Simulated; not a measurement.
# YbGe2Pd2, PBEsol +U with spin-orbit coupling: a self-consistent calculation at fixed positions

Program: an electronic-structure code (development build), plane waves with its own PAW datasets. The cell matches entry 1540945 of the Crystallography Open Database, at 1.045 times its volume per atom.

## Input

Lengths are in Å, energies in eV and positions fractional. Keys for the starting density, mixing and convergence are left out.

```yaml
crystal:
  lattice:
    - [-2.17349109, 2.17349109, 5.07389753]
    - [2.17349109, -2.17349109, 5.07389753]
    - [2.17349109, 2.17349109, -5.07389753]
  atoms:
    - { symbol: Yb, position: [0.0, 0.0, 0.0], spin: 1, spin_axis: [0.36638, 0.36638, -0.8553] }
    - { symbol: Ge, position: [0.375, 0.375, 0.0] }
    - { symbol: Ge, position: [0.625, 0.625, 0.0] }
    - { symbol: Pd, position: [0.75, 0.25, 0.5], spin: 1, spin_axis: [0.36638, 0.36638, -0.8553] }
    - { symbol: Pd, position: [0.25, 0.75, 0.5], spin: 1, spin_axis: [0.36638, 0.36638, -0.8553] }
kpoints:
  mp_grid: { grid: [5, 5, 6], shift: [0.0, 0.0, 0.0] }
magnetization:
  noncollinear: true
  spin_orbit: true
scf:
  occupations: { method: gaussian, width: 0.1941 }
hamiltonian:
  pseudopotentials: { kind: paw_fr }
  xc: pbesol
  hubbard:
    projectors: all-electron-ortho-atomic
    sites:
      - { species: Pd, l: d, u_eff: 3.63 }
      - { species: Yb, l: f, u_eff: 6.62 }
basis:
  ecutwfc: 420
```

## Result

- Free energy: -36017.5209 eV per cell, -7203.5042 eV per atom (its zero depends on the PAW datasets)
- Energy extrapolated to zero smearing: -36017.4932 eV per cell
- Valence electrons: 88
- k-points at the start of the run: 48
- Spin: spinor wavefunctions, with every site's spin moment under 0.01 μB

Electrons near each atom are the smooth valence density's integral over a sphere (radii in Å: Yb 1.40, Ge 1.40, Pd 1.40). The spheres may overlap, only waves up to 11 Å⁻¹ are summed, and the values aren't ionic charges.

| Atom | Electrons |
|---|---|
| Yb 1 | 22.06 |
| Ge 2 | 13.09 |
| Ge 3 | 13.09 |
| Pd 4 | 17.51 |
| Pd 5 | 17.51 |

Eigenvalues of the Hubbard occupation matrices (spin and orbital together):

- Yb 1 4f: 0.99 0.99 0.99 0.99 0.99 0.99 0.99 0.99 1.00 1.00 1.00 1.00 1.00 1.00
- Pd 4 4d: 0.93 0.93 0.93 0.93 0.93 0.93 0.96 0.96 0.96 0.96
- Pd 5 4d: 0.93 0.93 0.93 0.93 0.93 0.93 0.96 0.96 0.96 0.96

Long-wave Fourier components of the smooth valence density, as its integral over the cell times exp(-iG·r), in electrons:

| h k l | d, Å | Re | Im |
|---|---|---|---|
| 1 1 -1 | 5.074 | -10.2 | 0.00 |
| 0 1 0 | 3.996 | 3.28 | 0.00 |
| 0 1 -1 | 3.996 | 3.28 | 0.00 |
| 1 0 0 | 3.996 | 3.28 | 0.00 |
| 1 0 -1 | 3.996 | 3.28 | 0.00 |
| 0 0 1 | 3.074 | 12.4 | 0.00 |
| 1 -1 0 | 3.074 | 12.4 | 0.00 |
| 1 2 -2 | 2.670 | 28.0 | 0.00 |
| 1 2 -1 | 2.670 | 28.0 | 0.00 |
| 2 1 -2 | 2.670 | 28.0 | 0.00 |
| 2 1 -1 | 2.670 | 28.0 | 0.00 |
| 0 2 -1 | 2.629 | 36.0 | 0.00 |
| 1 1 0 | 2.629 | 36.0 | 0.00 |
| 1 1 -2 | 2.629 | 36.0 | 0.00 |

This state isn't known to be the ground state.
